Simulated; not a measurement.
# YIr2Si2, PBE: a self-consistent calculation at fixed positions

Program: an electronic-structure code (development build), plane waves with its own PAW datasets. The cell matches entry 1538248 of the Crystallography Open Database, at 0.961 times its volume per atom.

## Input

Lengths are in Å, energies in eV and positions fractional. Keys for the starting density, mixing and convergence are left out.

```yaml
crystal:
  lattice:
    - [-1.9986305, 1.9986305, 4.88800867]
    - [1.9986305, -1.9986305, 4.88800867]
    - [1.9986305, 1.9986305, -4.88800867]
  atoms:
    - { symbol: "Y", position: [0.0, 0.0, 0.0] }
    - { symbol: Ir, position: [0.75, 0.25, 0.5] }
    - { symbol: Ir, position: [0.25, 0.75, 0.5] }
    - { symbol: Si, position: [0.375, 0.375, 0.0] }
    - { symbol: Si, position: [0.625, 0.625, 0.0] }
kpoints:
  mp_grid: { grid: [5, 5, 6], shift: [0.5, 0.5, 0.5] }
magnetization:
  spin_polarized: true
scf:
  occupations: { method: fermi_dirac }
hamiltonian:
  pseudopotentials: { kind: paw }
  xc: pbe
basis:
  ecutwfc: 420
```

## Result

- Free energy: -28996.0636 eV per cell, -5799.2127 eV per atom (its zero depends on the PAW datasets)
- Energy extrapolated to zero smearing: -28996.0323 eV per cell
- Valence electrons: 53
- k-points at the start of the run: 45
- Spin: collinear, with every site's spin moment under 0.01 μB

Electrons near each atom are the smooth valence density's integral over a sphere (radii in Å: Y 1.40, Ir 1.40, Si 1.40). The spheres may overlap, only waves up to 11 Å⁻¹ are summed, and the values aren't ionic charges.

| Atom | Electrons |
|---|---|
| Y 1 | 8.96 |
| Ir 2 | 16.47 |
| Ir 3 | 16.47 |
| Si 4 | 4.32 |
| Si 5 | 4.32 |

Long-wave Fourier components of the smooth valence density, as its integral over the cell times exp(-iG·r), in electrons:

| h k l | d, Å | Re | Im |
|---|---|---|---|
| 1 1 -1 | 4.888 | -19.5 | 0.00 |
| 0 1 0 | 3.700 | 4.03 | 0.00 |
| 0 1 -1 | 3.700 | 4.03 | 0.00 |
| 1 0 0 | 3.700 | 4.03 | 0.00 |
| 1 0 -1 | 3.700 | 4.03 | 0.00 |
| 0 0 1 | 2.826 | -12.1 | 0.00 |
| 1 -1 0 | 2.826 | -12.1 | 0.00 |
| 1 2 -1 | 2.526 | 5.03 | 0.00 |
| 1 2 -2 | 2.526 | 5.03 | 0.00 |
| 2 1 -1 | 2.526 | 5.03 | 0.00 |
| 2 1 -2 | 2.526 | 5.03 | 0.00 |
| 0 2 -1 | 2.447 | 19.6 | 0.00 |
| 1 1 0 | 2.447 | 19.6 | 0.00 |
| 1 1 -2 | 2.447 | 19.6 | 0.00 |

This state isn't known to be the ground state.
